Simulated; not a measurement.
# Ta6B8, a composed functional: a self-consistent calculation at fixed positions

Program: an electronic-structure code (development build), plane waves with its own PAW datasets. The cell is a slab in vacuum. It was generated, and needn't be a real material.

## Input

Lengths are in Å, energies in eV and positions fractional. Keys for the starting density, mixing and convergence are left out.

```yaml
crystal:
  lattice:
    - [8.11934, 0.0, 0.0]
    - [-0.401403, 2.929395, 0.0]
    - [0.0, 0.0, 22.8943017]
  atoms:
    - { symbol: Ta, position: [0.439219, 0.257414, 0.4623255] }
    - { symbol: Ta, position: [0.559012, 0.368012, 0.60497925] }
    - { symbol: Ta, position: [0.654476, 0.810081, 0.37127143] }
    - { symbol: Ta, position: [0.765369, 0.927203, 0.51232189] }
    - { symbol: Ta, position: [0.103305, 0.565233, 0.48648525] }
    - { symbol: Ta, position: [0.226325, 0.70746, 0.62872858] }
    - { symbol: B, position: [0.938322, 0.987637, 0.42258904] }
    - { symbol: B, position: [0.056294, 0.091294, 0.56555429] }
    - { symbol: B, position: [0.151774, 0.09014, 0.40971201] }
    - { symbol: B, position: [0.271791, 0.207827, 0.54992117] }
    - { symbol: B, position: [0.81587, 0.428439, 0.43264211] }
    - { symbol: B, position: [0.939085, 0.502922, 0.57664816] }
    - { symbol: B, position: [0.280684, 0.637206, 0.39882172] }
    - { symbol: B, position: [0.399223, 0.73487, 0.54055896] }
kpoints:
  mp_grid: { grid: [3, 6, 1], shift: [0.0, 0.5, 0.0] }
magnetization:
  spin_polarized: false
scf:
  occupations: { method: fermi_dirac }
  lower_state_search: "off"
hamiltonian:
  pseudopotentials: { kind: paw }
  xc: { exchange: { slater: 0.53, rpbe: 0.47 }, correlation: pbe }
efield:
  axis: 3
  dipole_correction: true
basis:
  ecutwfc: 420
```

## Result

- Free energy: -59769.2533 eV per cell, -4269.2324 eV per atom (its zero depends on the PAW datasets)
- Energy extrapolated to zero smearing: -59769.1023 eV per cell
- Valence electrons: 102
- k-points at the start of the run: 9
- Spin: not polarised

Electrons near each atom are the smooth valence density's integral over a sphere (radii in Å: Ta 1.40, B 1.15). The spheres may overlap, only waves up to 11 Å⁻¹ are summed, and the values aren't ionic charges.

| Atom | Electrons |
|---|---|
| Ta 1 | 11.33 |
| Ta 2 | 11.03 |
| Ta 3 | 11.01 |
| Ta 4 | 11.23 |
| Ta 5 | 11.58 |
| Ta 6 | 11.18 |
| B 7 | 3.18 |
| B 8 | 3.38 |
| B 9 | 3.14 |
| B 10 | 3.40 |
| B 11 | 3.13 |
| B 12 | 2.93 |
| B 13 | 2.81 |
| B 14 | 3.20 |

Long-wave Fourier components of the smooth valence density, as the integral over the cell of the density times exp(-iG·r), in electrons:

| h k l | d, Å | Re | Im |
|---|---|---|---|
| 0 0 1 | 22.894 | -87.1 | 3.02 |
| 0 0 2 | 11.447 | 51.1 | -3.79 |
| 1 0 0 | 8.044 | -8.97 | -3.06 |
| 0 0 3 | 7.631 | -13.8 | 1.58 |
| 1 0 1 | 7.589 | 15.7 | 2.90 |
| 1 0 -1 | 7.589 | -4.03 | 2.09 |
| 1 0 2 | 6.582 | -10.2 | -1.22 |
| 1 0 -2 | 6.582 | 13.3 | -1.09 |
| 0 0 4 | 5.724 | -7.82 | 2.57 |
| 1 0 3 | 5.536 | -4.44 | -0.99 |
| 1 0 -3 | 5.536 | -12.7 | 0.65 |
| 1 0 4 | 4.664 | 18.8 | 2.03 |
| 1 0 -4 | 4.664 | 3.82 | -0.20 |
| 0 0 5 | 4.579 | 9.36 | -6.72 |

This state isn't known to be the ground state.
